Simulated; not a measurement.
# Ba2Co2S4, LDA: a self-consistent calculation at fixed positions

Program: an electronic-structure code (development build), plane waves with its own PAW datasets. The cell is strained, with displaced atoms. It was generated, and needn't be a real material.

## Input

Lengths are in Å, energies in eV and positions fractional. Keys for the starting density, mixing and convergence are left out.

```yaml
crystal:
  lattice:
    - [3.11561, 3.268533, -0.031948]
    - [3.13523, -3.287998, -0.013324]
    - [0.062838, 0.025647, -8.796436]
  atoms:
    - { symbol: Ba, position: [0.226477, 0.7694, 0.803473] }
    - { symbol: Ba, position: [0.777204, 0.239262, 0.199746] }
    - { symbol: Co, position: [0.242201, 0.744182, 0.404679], spin: 3, spin_axis: [0.4832, 0.24772, -0.83973] }
    - { symbol: Co, position: [0.764147, 0.257589, 0.601623], spin: 3, spin_axis: [0.54789, 0.07401, -0.83327] }
    - { symbol: S, position: [0.193531, 0.694279, 0.117251] }
    - { symbol: S, position: [0.761714, 0.267734, 0.88539] }
    - { symbol: S, position: [0.790681, 0.790284, 0.517555] }
    - { symbol: S, position: [0.250703, 0.248994, 0.490641] }
kpoints:
  mp_grid: { grid: [4, 4, 2], shift: [0.0, 0.5, 0.5] }
magnetization:
  noncollinear: true
  spin_orbit: false
scf:
  occupations: { method: fermi_dirac }
hamiltonian:
  pseudopotentials: { kind: paw }
  xc: lda
basis:
  ecutwfc: 420
```

## Result

- Free energy: -25170.7184 eV per cell, -3146.3398 eV per atom (its zero depends on the PAW datasets)
- Energy extrapolated to zero smearing: -25170.5800 eV per cell
- Valence electrons: 78
- k-points at the start of the run: 16
- Spin: spinor wavefunctions
- Total spin moment of the cell: about (0.0, 0.0, 0.0) μB

Electrons near each atom are the smooth valence density's integral over a sphere (radii in Å: Ba 1.40, Co 1.39, S 1.32). The spheres may overlap, only waves up to 11 Å⁻¹ are summed, and the values aren't ionic charges. The spin moments are the program's own, under a smooth weight round each atom that overlaps its neighbours', so an atom can show some of a neighbour's spin and they needn't add up to the total.

| Atom | Electrons | Spin moment (x, y, z), μB |
|---|---|---|
| Ba 1 | 7.40 | 0.01, 0.00, -0.01 |
| Ba 2 | 7.42 | 0.00, 0.00, 0.01 |
| Co 3 | 16.53 | 0.69, -0.11, -0.94 |
| Co 4 | 16.55 | -0.68, 0.10, 0.91 |
| S 5 | 5.31 | 0.03, -0.01, -0.04 |
| S 6 | 5.29 | -0.03, 0.01, 0.04 |
| S 7 | 5.36 | 0.01, 0.00, -0.01 |
| S 8 | 5.32 | 0.00, 0.00, 0.00 |

Long-wave Fourier components of the smooth valence density, as its integral over the cell times exp(-iG·r), in electrons:

| h k l | d, Å | Re | Im |
|---|---|---|---|
| 0 0 1 | 8.796 | -23.6 | 0.68 |
| 0 1 0 | 4.538 | -0.98 | -0.39 |
| 1 0 0 | 4.510 | 6.79 | 0.06 |
| 0 0 2 | 4.398 | 9.38 | -0.64 |
| 0 1 1 | 4.043 | 9.89 | 0.59 |
| 1 0 1 | 4.037 | -13.0 | 0.21 |
| 0 1 -1 | 4.022 | -11.9 | -1.19 |
| 1 0 -1 | 3.990 | 11.4 | 0.99 |
| 1 -1 0 | 3.278 | -34.1 | 0.09 |
| 1 0 2 | 3.172 | 24.5 | -2.59 |
| 0 1 2 | 3.168 | -22.7 | 1.65 |
| 0 1 -2 | 3.148 | 21.9 | 0.04 |
| 1 0 -2 | 3.126 | -23.6 | 0.39 |
| 1 1 0 | 3.125 | 32.5 | 1.80 |

This state isn't known to be the ground state.
